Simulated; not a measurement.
# Si3NaBa4N6, r2SCAN: a self-consistent calculation at fixed positions

Program: an electronic-structure code (development build), plane waves with its own PAW datasets. The cell is a known structure type with other elements put in, at an estimated volume. It was generated, and needn't be a real material.

## Input

Lengths are in Å, energies in eV and positions fractional. Keys for the starting density, mixing and convergence are left out.

```yaml
crystal:
  lattice:
    - [-4.103472, 4.103472, 4.103472]
    - [4.103472, -4.103472, 4.103472]
    - [4.103472, 4.103472, -4.103472]
  atoms:
    - { symbol: Si, position: [0.0, 0.5, 0.5] }
    - { symbol: Si, position: [0.5, 0.0, 0.5] }
    - { symbol: Si, position: [0.5, 0.5, 0.0] }
    - { symbol: Na, position: [0.0, 0.0, 0.0] }
    - { symbol: Ba, position: [0.5, 0.5, 0.5] }
    - { symbol: Ba, position: [0.5, 0.0, 0.0] }
    - { symbol: Ba, position: [0.0, 0.0, 0.5] }
    - { symbol: Ba, position: [0.0, 0.5, 0.0] }
    - { symbol: "N", position: [0.0, 0.3311, 0.3311] }
    - { symbol: "N", position: [0.3311, 0.0, 0.3311] }
    - { symbol: "N", position: [0.0, 0.6689, 0.6689] }
    - { symbol: "N", position: [0.6689, 0.0, 0.6689] }
    - { symbol: "N", position: [0.3311, 0.3311, 0.0] }
    - { symbol: "N", position: [0.6689, 0.6689, 0.0] }
kpoints:
  mp_grid: { grid: [3, 3, 3], shift: [0.0, 0.0, 0.0] }
magnetization:
  spin_polarized: false
scf:
  occupations: { method: fermi_dirac }
  lower_state_search: "off"
hamiltonian:
  pseudopotentials: { kind: paw }
  xc: r2scan
basis:
  ecutwfc: 500
```

## Result

- Free energy: -29571.0228 eV per cell, -2112.2159 eV per atom (its zero depends on the PAW datasets)
- Energy extrapolated to zero smearing: -29570.9261 eV per cell
- Valence electrons: 91
- k-points at the start of the run: 4
- Spin: not polarised

Electrons near each atom are the smooth valence density's integral over a sphere (radii in Å: Si 1.40, Na 1.40, Ba 1.40, N 1.02). The spheres may overlap, only waves up to 11 Å⁻¹ are summed, and the values aren't ionic charges.

| Atom | Electrons |
|---|---|
| Si 1 | 6.97 |
| Si 2 | 6.97 |
| Si 3 | 6.97 |
| Na 4 | 8.26 |
| Ba 5 | 7.36 |
| Ba 6 | 7.36 |
| Ba 7 | 7.36 |
| Ba 8 | 7.36 |
| N 9 | 5.22 |
| N 10 | 5.22 |
| N 11 | 5.22 |
| N 12 | 5.22 |
| N 13 | 5.22 |
| N 14 | 5.22 |

Long-wave Fourier components of the smooth valence density, as its integral over the cell times exp(-iG·r), in electrons:

| h k l | d, Å | Re | Im |
|---|---|---|---|
| 0 0 1 | 5.803 | 5.49 | 0.00 |
| 0 1 0 | 5.803 | 5.49 | 0.00 |
| 0 1 -1 | 5.803 | 5.49 | 0.00 |
| 1 0 0 | 5.803 | 5.49 | 0.00 |
| 1 0 -1 | 5.803 | 5.49 | 0.00 |
| 1 -1 0 | 5.803 | 5.49 | 0.00 |
| 1 1 -1 | 4.104 | 4.63 | 0.00 |
| 1 -1 1 | 4.104 | 4.63 | 0.00 |
| 1 -1 -1 | 4.104 | 4.63 | 0.00 |
| 0 2 -1 | 3.350 | -6.12 | 0.00 |
| 1 1 0 | 3.350 | -6.12 | 0.00 |
| 1 1 -2 | 3.350 | -6.12 | 0.00 |
| 2 0 -1 | 3.350 | -6.12 | 0.00 |
| 0 1 1 | 3.350 | -6.12 | 0.00 |

This state isn't known to be the ground state.
